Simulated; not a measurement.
# TmHg, PBE: a self-consistent calculation at fixed positions

Program: an electronic-structure code (development build), plane waves with its own PAW datasets. The cell matches entry 1523867 of the Crystallography Open Database, at 1.030 times its volume per atom.

## Input

Lengths are in Å, energies in eV and positions fractional. Keys for the starting density, mixing and convergence are left out.

```yaml
crystal:
  lattice:
    - [3.667583, 0.0, 0.0]
    - [0.0, 3.667583, 0.0]
    - [0.0, 0.0, 3.667583]
  atoms:
    - { symbol: Tm, position: [0.5, 0.5, 0.5] }
    - { symbol: Hg, position: [0.0, 0.0, 0.0] }
kpoints:
  mp_grid: { grid: [5, 5, 5], shift: [0.5, 0.5, 0.5] }
magnetization:
  spin_polarized: false
scf:
  occupations: { method: fermi_dirac }
  lower_state_search: "off"
hamiltonian:
  pseudopotentials: { kind: paw }
  xc: pbe
basis:
  ecutwfc: 420
```

## Result

- Free energy: -26725.9823 eV per cell, -13362.9912 eV per atom (its zero depends on the PAW datasets)
- Energy extrapolated to zero smearing: -26725.7954 eV per cell
- Valence electrons: 43
- k-points at the start of the run: 10
- Spin: not polarised

Electrons near each atom are the smooth valence density's integral over a sphere (radii in Å: Tm 1.40, Hg 1.40). The spheres may overlap, only waves up to 11 Å⁻¹ are summed, and the values aren't ionic charges.

| Atom | Electrons |
|---|---|
| Tm 1 | 20.92 |
| Hg 2 | 18.66 |

Long-wave Fourier components of the smooth valence density, as its integral over the cell times exp(-iG·r), in electrons:

| h k l | d, Å | Re | Im |
|---|---|---|---|
| 0 0 1 | 3.668 | -3.00 | 0.00 |
| 0 1 0 | 3.668 | -3.00 | 0.00 |
| 1 0 0 | 3.668 | -3.00 | 0.00 |
| 0 1 1 | 2.593 | 25.3 | 0.00 |
| 0 1 -1 | 2.593 | 25.3 | 0.00 |
| 1 0 1 | 2.593 | 25.3 | 0.00 |
| 1 0 -1 | 2.593 | 25.3 | 0.00 |
| 1 1 0 | 2.593 | 25.3 | 0.00 |
| 1 -1 0 | 2.593 | 25.3 | 0.00 |
| 1 1 1 | 2.118 | -4.00 | 0.00 |
| 1 1 -1 | 2.118 | -4.00 | 0.00 |
| 1 -1 1 | 2.118 | -4.00 | 0.00 |
| 1 -1 -1 | 2.118 | -4.00 | 0.00 |
| 0 0 2 | 1.834 | 17.3 | 0.00 |

This state isn't known to be the ground state.
